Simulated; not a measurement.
# Ni2Cr2O6, PBE +U: a self-consistent calculation at fixed positions

Program: an electronic-structure code (development build), plane waves with its own PAW datasets. The cell is a known structure type with other elements put in, at an estimated volume. It was generated, and needn't be a real material.

## Input

Lengths are in Å, energies in eV and positions fractional. Keys for the starting density, mixing and convergence are left out.

```yaml
crystal:
  lattice:
    - [5.05780053, 0.0, 0.0]
    - [-2.52889975, 4.38018938, 0.0]
    - [-2.52889975, 1.46006279, 4.66902905]
  atoms:
    - { symbol: Ni, position: [0.35543, 0.64457, 0.06629] }
    - { symbol: Ni, position: [0.64457, 0.35543, 0.93371] }
    - { symbol: Cr, position: [0.14643, 0.85357, 0.43929] }
    - { symbol: Cr, position: [0.85357, 0.14643, 0.56071] }
    - { symbol: O, position: [0.56215, 0.77853, 0.73494] }
    - { symbol: O, position: [0.22147, 0.04868, 0.73494] }
    - { symbol: O, position: [0.95132, 0.43785, 0.73494] }
    - { symbol: O, position: [0.43785, 0.22147, 0.26506] }
    - { symbol: O, position: [0.77853, 0.95132, 0.26506] }
    - { symbol: O, position: [0.04868, 0.56215, 0.26506] }
kpoints:
  mp_grid: { grid: [4, 4, 4], shift: [0.0, 0.0, 0.0] }
magnetization:
  spin_polarized: true
scf:
  occupations: { method: cold, width: 0.0359 }
hamiltonian:
  pseudopotentials: { kind: paw }
  xc: pbe
  hubbard:
    projectors: all-electron-ortho-atomic
    sites:
      - { species: Cr, l: d, u_eff: 2.2 }
      - { species: Ni, l: d, u_eff: 4.28 }
basis:
  ecutwfc: 420
```

## Result

- Free energy: -21832.5198 eV per cell, -2183.2520 eV per atom (its zero depends on the PAW datasets)
- Energy extrapolated to zero smearing: -21832.5198 eV per cell
- Valence electrons: 100
- k-points at the start of the run: 36 (the crystal's symmetry wasn't imposed)
- Spin: collinear
- Total spin moment of the cell: about 0.0 μB

Electrons near each atom are the smooth valence density's integral over a sphere (radii in Å: Ni 1.38, Cr 1.40, O 0.95). The spheres may overlap, only waves up to 11 Å⁻¹ are summed, and the values aren't ionic charges. The spin moments are the program's own, from other spheres that don't overlap.

| Atom | Electrons | Spin moment, μB |
|---|---|---|
| Ni 1 | 17.39 | -1.63 |
| Ni 2 | 17.39 | -1.63 |
| Cr 3 | 14.31 | 1.64 |
| Cr 4 | 14.31 | 1.64 |
| O 5 | 5.69 | -0.10 |
| O 6 | 5.69 | -0.10 |
| O 7 | 5.69 | -0.10 |
| O 8 | 5.69 | -0.10 |
| O 9 | 5.69 | -0.10 |
| O 10 | 5.69 | -0.10 |

Long-wave Fourier components of the smooth valence density, as the integral over the cell of the density times exp(-iG·r), in electrons:

| h k l | d, Å | Re | Im |
|---|---|---|---|
| 0 0 1 | 4.669 | 4.39 | 0.00 |
| 0 1 0 | 4.181 | -3.33 | 0.00 |
| 1 0 0 | 4.181 | -3.32 | 0.00 |
| 1 -1 -1 | 4.181 | -3.32 | 0.00 |
| 0 1 1 | 3.714 | -15.8 | 0.00 |
| 1 0 -1 | 3.714 | -15.8 | 0.00 |
| 1 -1 0 | 3.714 | -15.8 | 0.00 |
| 0 1 -1 | 2.735 | -35.1 | 0.00 |
| 1 0 1 | 2.735 | -35.1 | 0.00 |
| 1 -1 -2 | 2.735 | -35.1 | 0.00 |
| 1 1 0 | 2.529 | 29.6 | 0.00 |
| 1 -2 -1 | 2.529 | 29.6 | 0.00 |
| 2 -1 -1 | 2.529 | 29.6 | 0.00 |
| 0 1 2 | 2.360 | 1.19 | 0.00 |

This state isn't known to be the ground state.
